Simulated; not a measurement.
# F3KMn, r2SCAN with spin-orbit coupling: a self-consistent calculation at fixed positions

Program: an electronic-structure code (development build), plane waves with its own PAW datasets. The cell is strained, with displaced atoms. It was generated, and needn't be a real material.

## Input

Lengths are in Å, energies in eV and positions fractional. Keys for the starting density, mixing and convergence are left out.

```yaml
crystal:
  lattice:
    - [4.18552, -0.004963, 0.007201]
    - [-0.004963, 4.214541, 0.002457]
    - [0.007201, 0.002457, 4.207095]
  atoms:
    - { symbol: F, position: [0.502817, 0.015892, 0.998839] }
    - { symbol: F, position: [0.001706, 0.471704, 0.988664] }
    - { symbol: F, position: [0.028381, 0.021444, 0.507462] }
    - { symbol: K, position: [0.52057, 0.505596, 0.471076] }
    - { symbol: Mn, position: [0.994554, 0.930404, 0.028919], spin: 4.5, spin_axis: [1.0, -0.00119, 0.00172] }
kpoints:
  mp_grid: { grid: [4, 4, 4], shift: [0.0, 0.0, 0.0] }
magnetization:
  noncollinear: true
  spin_orbit: true
scf:
  occupations: { method: fermi_dirac, width: 0.0489 }
hamiltonian:
  pseudopotentials: { kind: paw_fr }
  xc: r2scan
basis:
  ecutwfc: 500
```

## Result

- Free energy: -7879.9148 eV per cell, -1575.9830 eV per atom (its zero depends on the PAW datasets)
- Energy extrapolated to zero smearing: -7879.9148 eV per cell
- Valence electrons: 45
- k-points at the start of the run: 64
- Spin: spinor wavefunctions
- Total spin moment of the cell: about (5.0, 0.0, 0.0) μB

Electrons near each atom are the smooth valence density's integral over a sphere (radii in Å: F 0.96, K 1.40, Mn 1.40). The spheres may overlap, only waves up to 11 Å⁻¹ are summed, and the values aren't ionic charges. The spin moments are the program's own, under a smooth weight round each atom that overlaps its neighbours', so an atom can show some of a neighbour's spin and they needn't add up to the total.

| Atom | Electrons | Spin moment (x, y, z), μB |
|---|---|---|
| F 1 | 6.74 | 0.29, 0.00, 0.00 |
| F 2 | 6.76 | 0.35, 0.00, 0.00 |
| F 3 | 6.74 | 0.29, 0.00, 0.00 |
| K 4 | 7.81 | 0.00, 0.00, 0.00 |
| Mn 5 | 14.21 | 4.33, -0.01, 0.01 |

Long-wave Fourier components of the smooth valence density, as its integral over the cell times exp(-iG·r), in electrons:

| h k l | d, Å | Re | Im |
|---|---|---|---|
| 0 1 0 | 4.215 | 10.8 | 2.70 |
| 0 0 1 | 4.207 | 11.8 | -2.53 |
| 1 0 0 | 4.186 | 11.8 | 0.16 |
| 0 1 1 | 2.979 | 9.61 | 2.47 |
| 0 1 -1 | 2.976 | 7.74 | 4.22 |
| 1 -1 0 | 2.973 | 9.01 | -4.18 |
| 1 0 1 | 2.972 | 9.75 | 0.38 |
| 1 1 0 | 2.966 | 8.38 | 1.89 |
| 1 0 -1 | 2.962 | 9.27 | 1.09 |
| 1 -1 1 | 2.430 | -10.9 | -4.80 |
| 1 1 1 | 2.428 | -9.35 | 3.62 |
| 1 -1 -1 | 2.426 | -9.33 | -0.04 |
| 1 1 -1 | 2.421 | -10.8 | 8.27 |
| 0 2 0 | 2.107 | 20.6 | 5.50 |

This state isn't known to be the ground state.
